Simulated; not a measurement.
# CrO2H, r2SCAN0: a self-consistent calculation at fixed positions

Program: an electronic-structure code (development build), plane waves with its own PAW datasets. The cell matches entry 9012133 of the Crystallography Open Database, at 1.008 times its volume per atom.

## Input

Lengths are in Å, energies in eV and positions fractional. Keys for the starting density, mixing and convergence are left out.

```yaml
crystal:
  lattice:
    - [1.49657869, 0.86405485, 4.50560933]
    - [-1.49657869, 0.86405485, 4.50560933]
    - [0.0, -1.72809966, 4.50560933]
  atoms:
    - { symbol: Cr, position: [0.0, 0.0, 0.0], spin: 3.0 }
    - { symbol: O, position: [0.6, 0.6, 0.6], spin: 0.0 }
    - { symbol: O, position: [0.4091, 0.4091, 0.4091], spin: 0.0 }
    - { symbol: H, position: [0.4868, 0.4868, 0.4868], spin: 0.0 }
kpoints:
  mp_grid: { grid: [4, 4, 4], shift: [0, 0, 0] }
magnetization:
  spin_polarized: true
scf:
  occupations: { method: fermi_dirac, width: 0.0165 }
hamiltonian:
  pseudopotentials: { kind: paw }
  xc: r2scan0
basis:
  ecutwfc: 500
```

## Result

The hybrid ran on the mesh above. Its free energy and density were then corrected to a 7×7×7 mesh, by adding the change that an r2SCAN run showed between the two meshes.

- Free energy: -4536.3055 eV per cell, -1134.0764 eV per atom (its zero depends on the PAW datasets)
- Valence electrons: 27
- k-points at the start of the run: 13
- Spin: collinear
- Total spin moment of the cell: about 3.0 μB

Electrons near each atom are the smooth valence density's integral over a sphere (radii in Å: Cr 1.40, O 0.95, H 0.66). The spheres may overlap, only waves up to 11 Å⁻¹ are summed, and the values aren't ionic charges. The spin moments are the program's own, from other spheres that don't overlap.

| Atom | Electrons | Spin moment, μB |
|---|---|---|
| Cr 1 | 14.11 | 2.46 |
| O 2 | 5.85 | 0.01 |
| O 3 | 5.95 | 0.00 |
| H 4 | 0.88 | 0.01 |

Long-wave Fourier components of the smooth valence density, as the integral over the cell of the density times exp(-iG·r), in electrons:

| h k l | d, Å | Re | Im |
|---|---|---|---|
| 1 1 1 | 4.506 | 13.0 | -0.34 |
| 0 0 1 | 2.546 | 1.20 | 0.17 |
| 0 1 0 | 2.546 | 1.20 | 0.17 |
| 1 0 0 | 2.546 | 1.20 | 0.17 |
| 0 1 1 | 2.420 | 11.1 | -0.11 |
| 1 0 1 | 2.420 | 11.1 | -0.11 |
| 1 1 0 | 2.420 | 11.1 | -0.11 |
| 2 2 2 | 2.253 | 1.45 | 1.25 |
| 1 1 2 | 2.057 | 2.47 | 0.68 |
| 1 2 1 | 2.057 | 2.47 | 0.68 |
| 2 1 1 | 2.057 | 2.47 | 0.68 |
| 1 2 2 | 1.871 | 11.3 | -0.93 |
| 2 1 2 | 1.871 | 11.3 | -0.93 |
| 2 2 1 | 1.871 | 11.3 | -0.93 |

This state isn't known to be the ground state. The atoms' spin moments are those before the correction to the finer mesh. A hybrid can settle in a wrong state on a partly filled d or f shell, so these values are doubtful.
